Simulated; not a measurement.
# Fe2LuSi2, r2SCAN: a self-consistent calculation at fixed positions

Program: an electronic-structure code (development build), plane waves with its own PAW datasets. The cell is a known structure type with other elements put in, then strained and with its atoms displaced. It was generated, and needn't be a real material.

## Input

Lengths are in Å, energies in eV and positions fractional. Keys for the starting density, mixing and convergence are left out.

```yaml
crystal:
  lattice:
    - [0.000845, 3.81915, -0.013305]
    - [3.816646, 0.000845, -0.015287]
    - [1.929035, 1.927656, -5.096318]
  atoms:
    - { symbol: Fe, position: [0.745231, 0.2248, 0.506964] }
    - { symbol: Fe, position: [0.247358, 0.737099, 0.494585] }
    - { symbol: Lu, position: [0.009105, 0.994518, 0.993471] }
    - { symbol: Si, position: [0.359748, 0.369776, 0.241503] }
    - { symbol: Si, position: [0.632944, 0.624707, 0.749891] }
kpoints:
  mp_grid: { grid: [5, 5, 4], shift: [0.5, 0.5, 0.5] }
magnetization:
  spin_polarized: false
scf:
  occupations: { method: cold, width: 0.2775 }
  lower_state_search: "off"
hamiltonian:
  pseudopotentials: { kind: paw }
  xc: r2scan
basis:
  ecutwfc: 500
```

## Result

- Free energy: -24995.5275 eV per cell, -4999.1055 eV per atom (its zero depends on the PAW datasets)
- Energy extrapolated to zero smearing: -24995.5384 eV per cell
- Valence electrons: 65
- k-points at the start of the run: 50
- Spin: not polarised

Electrons near each atom are the smooth valence density's integral over a sphere (radii in Å: Fe 1.40, Lu 1.40, Si 1.40). The spheres may overlap, only waves up to 11 Å⁻¹ are summed, and the values aren't ionic charges.

| Atom | Electrons |
|---|---|
| Fe 1 | 16.18 |
| Fe 2 | 16.17 |
| Lu 3 | 22.89 |
| Si 4 | 3.88 |
| Si 5 | 3.97 |

Long-wave Fourier components of the smooth valence density, as its integral over the cell times exp(-iG·r), in electrons:

| h k l | d, Å | Re | Im |
|---|---|---|---|
| 0 0 1 | 5.082 | -6.77 | 1.03 |
| 1 0 1 | 3.583 | 15.5 | -0.46 |
| 0 1 1 | 3.582 | 16.4 | 1.31 |
| 1 0 0 | 3.567 | 16.5 | -1.14 |
| 0 1 0 | 3.564 | 17.5 | 0.73 |
| 1 1 1 | 2.700 | -3.71 | -2.58 |
| 1 -1 0 | 2.699 | -3.86 | 0.63 |
| 0 1 2 | 2.544 | 15.3 | 1.75 |
| 1 0 2 | 2.543 | 17.7 | 0.46 |
| 0 0 2 | 2.541 | 34.6 | 0.98 |
| 1 0 -1 | 2.526 | 17.1 | -1.48 |
| 0 1 -1 | 2.524 | 14.6 | -0.32 |
| 1 1 2 | 2.395 | 34.3 | 3.50 |
| 1 -1 -1 | 2.384 | 34.0 | -3.73 |

This state isn't known to be the ground state.
